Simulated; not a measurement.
# K2SeI6, r2SCAN: a self-consistent calculation at fixed positions

Program: an electronic-structure code (development build), plane waves with its own PAW datasets. The cell is a known structure type with other elements put in, then strained and with its atoms displaced. It was generated, and needn't be a real material.

## Input

Lengths are in Å, energies in eV and positions fractional. Keys for the starting density, mixing and convergence are left out.

```yaml
crystal:
  lattice:
    - [-0.00509, 5.630802, 5.541901]
    - [5.551001, -0.037, 5.57381]
    - [5.555372, 5.667083, -0.04137]
  atoms:
    - { symbol: K, position: [0.244947, 0.259359, 0.257966] }
    - { symbol: K, position: [0.755478, 0.749908, 0.750687] }
    - { symbol: Se, position: [0.001256, 0.99392, 0.999601] }
    - { symbol: I, position: [0.761384, 0.255605, 0.23423] }
    - { symbol: I, position: [0.243592, 0.753981, 0.244798] }
    - { symbol: I, position: [0.239575, 0.761893, 0.754866] }
    - { symbol: I, position: [0.764964, 0.248039, 0.752839] }
    - { symbol: I, position: [0.243769, 0.249385, 0.756279] }
    - { symbol: I, position: [0.753874, 0.755893, 0.24226] }
kpoints:
  mp_grid: { grid: [3, 3, 3], shift: [0.0, 0.0, 0.5] }
magnetization:
  spin_polarized: false
scf:
  occupations: { method: fermi_dirac, width: 0.0241 }
  lower_state_search: "off"
hamiltonian:
  pseudopotentials: { kind: paw }
  xc: r2scan
basis:
  ecutwfc: 500
```

## Result

- Free energy: -53737.5623 eV per cell, -5970.8403 eV per atom (its zero depends on the PAW datasets)
- Energy extrapolated to zero smearing: -53737.5623 eV per cell
- Valence electrons: 136
- k-points at the start of the run: 14
- Spin: not polarised

Electrons near each atom are the smooth valence density's integral over a sphere (radii in Å: K 1.40, Se 1.40, I 1.40). The spheres may overlap, only waves up to 11 Å⁻¹ are summed, and the values aren't ionic charges.

| Atom | Electrons |
|---|---|
| K 1 | 7.79 |
| K 2 | 7.79 |
| Se 3 | 14.88 |
| I 4 | 15.10 |
| I 5 | 15.09 |
| I 6 | 15.11 |
| I 7 | 15.09 |
| I 8 | 15.09 |
| I 9 | 15.10 |

Long-wave Fourier components of the smooth valence density, as its integral over the cell times exp(-iG·r), in electrons:

| h k l | d, Å | Re | Im |
|---|---|---|---|
| 0 0 1 | 6.497 | 18.1 | 0.11 |
| 0 1 0 | 6.491 | 15.7 | 0.45 |
| 1 0 0 | 6.442 | 19.9 | -0.16 |
| 1 1 1 | 6.434 | 17.6 | 0.31 |
| 1 0 1 | 5.667 | 28.4 | 2.15 |
| 1 1 0 | 5.578 | 28.0 | -1.49 |
| 0 1 1 | 5.556 | 28.2 | 1.66 |
| 0 1 -1 | 4.002 | -0.35 | -0.90 |
| 1 -1 0 | 3.968 | -0.10 | -0.42 |
| 1 1 2 | 3.967 | -0.15 | -0.42 |
| 2 1 1 | 3.950 | -0.03 | 0.15 |
| 1 0 -1 | 3.940 | -0.01 | 0.20 |
| 1 2 1 | 3.933 | -0.32 | 1.49 |
| 1 0 2 | 3.419 | 11.7 | 0.10 |

This state isn't known to be the ground state.
